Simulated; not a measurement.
# Ir7Fe7, PBE: a self-consistent calculation at fixed positions

Program: an electronic-structure code (development build), plane waves with its own PAW datasets. The cell is a slab in vacuum. It was generated, and needn't be a real material.

## Input

Lengths are in Å, energies in eV and positions fractional. Keys for the starting density, mixing and convergence are left out.

```yaml
crystal:
  lattice:
    - [3.11454, 0.0, 0.0]
    - [0.036101, -3.094142, 0.0]
    - [0.0, 0.0, 33.708406]
  atoms:
    - { symbol: Ir, position: [0.44913, 0.487829, 0.074053] }
    - { symbol: Ir, position: [0.430598, 0.529452, 0.149942] }
    - { symbol: Ir, position: [0.449405, 0.510918, 0.244048] }
    - { symbol: Ir, position: [0.531105, 0.377659, 0.336191] }
    - { symbol: Ir, position: [0.550457, 0.493884, 0.420706] }
    - { symbol: Ir, position: [0.57753, 0.441117, 0.516009] }
    - { symbol: Ir, position: [0.578866, 0.500875, 0.604212] }
    - { symbol: Fe, position: [0.988991, 0.032496, 0.014859] }
    - { symbol: Fe, position: [0.977676, 0.006419, 0.1082] }
    - { symbol: Fe, position: [0.044995, 0.995989, 0.197362] }
    - { symbol: Fe, position: [0.088449, 0.003536, 0.290308] }
    - { symbol: Fe, position: [0.973272, 0.991225, 0.376035] }
    - { symbol: Fe, position: [0.010735, 0.991838, 0.466601] }
    - { symbol: Fe, position: [0.148158, 0.962449, 0.554324] }
kpoints:
  mp_grid: { grid: [6, 6, 1], shift: [0.5, 0.0, 0.0] }
magnetization:
  spin_polarized: false
scf:
  occupations: { method: fermi_dirac }
  lower_state_search: "off"
hamiltonian:
  pseudopotentials: { kind: paw }
  xc: pbe
basis:
  ecutwfc: 420
```

## Result

- Free energy: -114897.5491 eV per cell, -8206.9678 eV per atom (its zero depends on the PAW datasets)
- Energy extrapolated to zero smearing: -114896.7954 eV per cell
- Valence electrons: 231
- k-points at the start of the run: 18
- Spin: not polarised

Electrons near each atom are the smooth valence density's integral over a sphere (radii in Å: Ir 1.40, Fe 1.40). The spheres may overlap, only waves up to 11 Å⁻¹ are summed, and the values aren't ionic charges.

| Atom | Electrons |
|---|---|
| Ir 1 | 15.95 |
| Ir 2 | 16.00 |
| Ir 3 | 15.83 |
| Ir 4 | 16.04 |
| Ir 5 | 15.85 |
| Ir 6 | 15.90 |
| Ir 7 | 15.52 |
| Fe 8 | 14.98 |
| Fe 9 | 16.24 |
| Fe 10 | 15.73 |
| Fe 11 | 15.88 |
| Fe 12 | 16.10 |
| Fe 13 | 15.62 |
| Fe 14 | 15.85 |

Long-wave Fourier components of the smooth valence density, as its integral over the cell times exp(-iG·r), in electrons:

| h k l | d, Å | Re | Im |
|---|---|---|---|
| 0 0 1 | 33.708 | -40.7 | -100 |
| 0 0 2 | 16.854 | 29.5 | -29.4 |
| 0 0 3 | 11.236 | -13.0 | -7.63 |
| 0 0 4 | 8.427 | -6.05 | -29.4 |
| 0 0 5 | 6.742 | 4.78 | 4.94 |
| 0 0 6 | 5.618 | -8.31 | -5.34 |
| 0 0 7 | 4.816 | 6.26 | -1.24 |
| 0 0 8 | 4.214 | 8.18 | 5.29 |
| 0 0 9 | 3.745 | 7.73 | -2.49 |
| 0 0 10 | 3.371 | 13.2 | -5.17 |
| 1 0 0 | 3.114 | 7.68 | -11.2 |
| 1 0 1 | 3.101 | -1.12 | -15.5 |
| 1 0 -1 | 3.101 | 22.8 | 0.95 |
| 0 1 0 | 3.094 | 13.2 | -8.20 |

This state isn't known to be the ground state.
